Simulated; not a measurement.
# Yb, PBE: a self-consistent calculation at fixed positions

Program: an electronic-structure code (development build), plane waves with its own PAW datasets. The cell is a known structure type with other elements put in, then strained and with its atoms displaced. It was generated, and needn't be a real material.

## Input

Lengths are in Å, energies in eV and positions fractional. Keys for the starting density, mixing and convergence are left out.

```yaml
crystal:
  lattice:
    - [0.020568, 2.165887, 2.286213]
    - [2.24154, 0.022723, 2.284058]
    - [2.230161, 2.152353, 0.034102]
  atoms:
    - { symbol: Yb, position: [0.005636, 0.109639, 0.06292] }
kpoints:
  mp_grid: { grid: [7, 7, 7], shift: [0.0, 0.0, 0.5] }
magnetization:
  spin_polarized: false
scf:
  occupations: { method: fermi_dirac }
  lower_state_search: "off"
hamiltonian:
  pseudopotentials: { kind: paw }
  xc: pbe
basis:
  ecutwfc: 420
```

## Result

- Free energy: -13794.3969 eV per cell, -13794.3969 eV per atom (its zero depends on the PAW datasets)
- Energy extrapolated to zero smearing: -13794.3641 eV per cell
- Valence electrons: 24
- k-points at the start of the run: 172
- Spin: not polarised

Electrons near each atom are the smooth valence density's integral over a sphere (radii in Å: Yb 1.40). The spheres may overlap, only waves up to 11 Å⁻¹ are summed, and the values aren't ionic charges.

| Atom | Electrons |
|---|---|
| Yb 1 | 22.41 |

Long-wave Fourier components of the smooth valence density, as its integral over the cell times exp(-iG·r), in electrons:

| h k l | d, Å | Re | Im |
|---|---|---|---|
| 1 1 1 | 2.584 | 6.47 | -13.4 |
| 1 0 0 | 2.553 | 14.7 | -0.52 |
| 0 1 0 | 2.548 | 11.3 | -9.34 |
| 0 0 1 | 2.532 | 13.5 | -5.63 |
| 1 1 0 | 2.268 | 10.0 | -8.88 |
| 0 1 1 | 2.225 | 6.17 | -11.7 |
| 1 0 1 | 2.147 | 11.6 | -5.34 |
| 1 2 1 | 1.600 | -2.09 | -8.62 |
| 1 0 -1 | 1.577 | 8.11 | 3.05 |
| 2 1 1 | 1.572 | 3.48 | -7.89 |
| 1 1 2 | 1.548 | 0.47 | -8.38 |
| 0 1 -1 | 1.547 | 8.02 | -2.43 |
| 1 -1 0 | 1.542 | 6.62 | 5.07 |
| 2 2 1 | 1.370 | -1.80 | -6.42 |

This state isn't known to be the ground state.
